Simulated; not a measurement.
# BBaBr2O8, a composed functional: a self-consistent calculation at fixed positions

Program: an electronic-structure code (development build), plane waves with its own PAW datasets. The cell is a known structure type with other elements put in, at an estimated volume. It was generated, and needn't be a real material.

## Input

Lengths are in Å, energies in eV and positions fractional. Keys for the starting density, mixing and convergence are left out.

```yaml
crystal:
  lattice:
    - [4.153969, 2.646421, 0.0]
    - [4.153969, -2.646421, 0.0]
    - [0.694701, 0.0, -8.014583]
  atoms:
    - { symbol: B, position: [0.0, 0.0, 0.0] }
    - { symbol: Ba, position: [0.0, 0.0, 0.5] }
    - { symbol: Br, position: [0.36962, 0.36962, 0.80495] }
    - { symbol: Br, position: [0.63038, 0.63038, 0.19505] }
    - { symbol: O, position: [0.2314, 0.2314, 0.9527] }
    - { symbol: O, position: [0.7686, 0.7686, 0.0473] }
    - { symbol: O, position: [0.3175, 0.3175, 0.6172] }
    - { symbol: O, position: [0.6825, 0.6825, 0.3828] }
    - { symbol: O, position: [0.7288, 0.2294, 0.826] }
    - { symbol: O, position: [0.7706, 0.2712, 0.174] }
    - { symbol: O, position: [0.2712, 0.7706, 0.174] }
    - { symbol: O, position: [0.2294, 0.7288, 0.826] }
kpoints:
  mp_grid: { grid: [4, 4, 3], shift: [0.5, 0.5, 0.0] }
magnetization:
  spin_polarized: false
scf:
  occupations: { method: fermi_dirac }
  lower_state_search: "off"
hamiltonian:
  pseudopotentials: { kind: paw }
  xc: { exchange: { b88: 0.85, pbe: 0.15 }, correlation: lda }
basis:
  ecutwfc: 420
```

## Result

- Free energy: -16445.2918 eV per cell, -1370.4410 eV per atom (its zero depends on the PAW datasets)
- Energy extrapolated to zero smearing: -16445.2310 eV per cell
- Valence electrons: 75
- k-points at the start of the run: 16
- Spin: not polarised

Electrons near each atom are the smooth valence density's integral over a sphere (radii in Å: B 1.15, Ba 1.40, Br 1.40, O 0.95). The spheres may overlap, only waves up to 11 Å⁻¹ are summed, and the values aren't ionic charges.

| Atom | Electrons |
|---|---|
| B 1 | 2.30 |
| Ba 2 | 7.30 |
| Br 3 | 10.08 |
| Br 4 | 10.08 |
| O 5 | 5.88 |
| O 6 | 5.88 |
| O 7 | 5.86 |
| O 8 | 5.86 |
| O 9 | 5.85 |
| O 10 | 5.85 |
| O 11 | 5.85 |
| O 12 | 5.85 |

Long-wave Fourier components of the smooth valence density, as its integral over the cell times exp(-iG·r), in electrons:

| h k l | d, Å | Re | Im |
|---|---|---|---|
| 0 0 1 | 8.015 | 11.5 | 0.00 |
| 0 1 0 | 4.459 | -1.28 | 0.00 |
| 1 0 0 | 4.459 | -1.28 | 0.00 |
| 1 1 0 | 4.138 | 9.66 | 0.00 |
| 0 0 2 | 4.007 | -1.30 | 0.00 |
| 0 1 1 | 3.976 | 13.4 | 0.00 |
| 1 0 1 | 3.976 | 13.4 | 0.00 |
| 0 1 -1 | 3.822 | -14.7 | 0.00 |
| 1 0 -1 | 3.822 | -14.7 | 0.00 |
| 1 1 1 | 3.814 | -14.6 | 0.00 |
| 1 1 -1 | 3.554 | 16.0 | 0.00 |
| 0 1 2 | 3.052 | 6.81 | 0.00 |
| 1 0 2 | 3.052 | 6.81 | 0.00 |
| 1 1 2 | 3.012 | -12.2 | 0.00 |

This state isn't known to be the ground state.
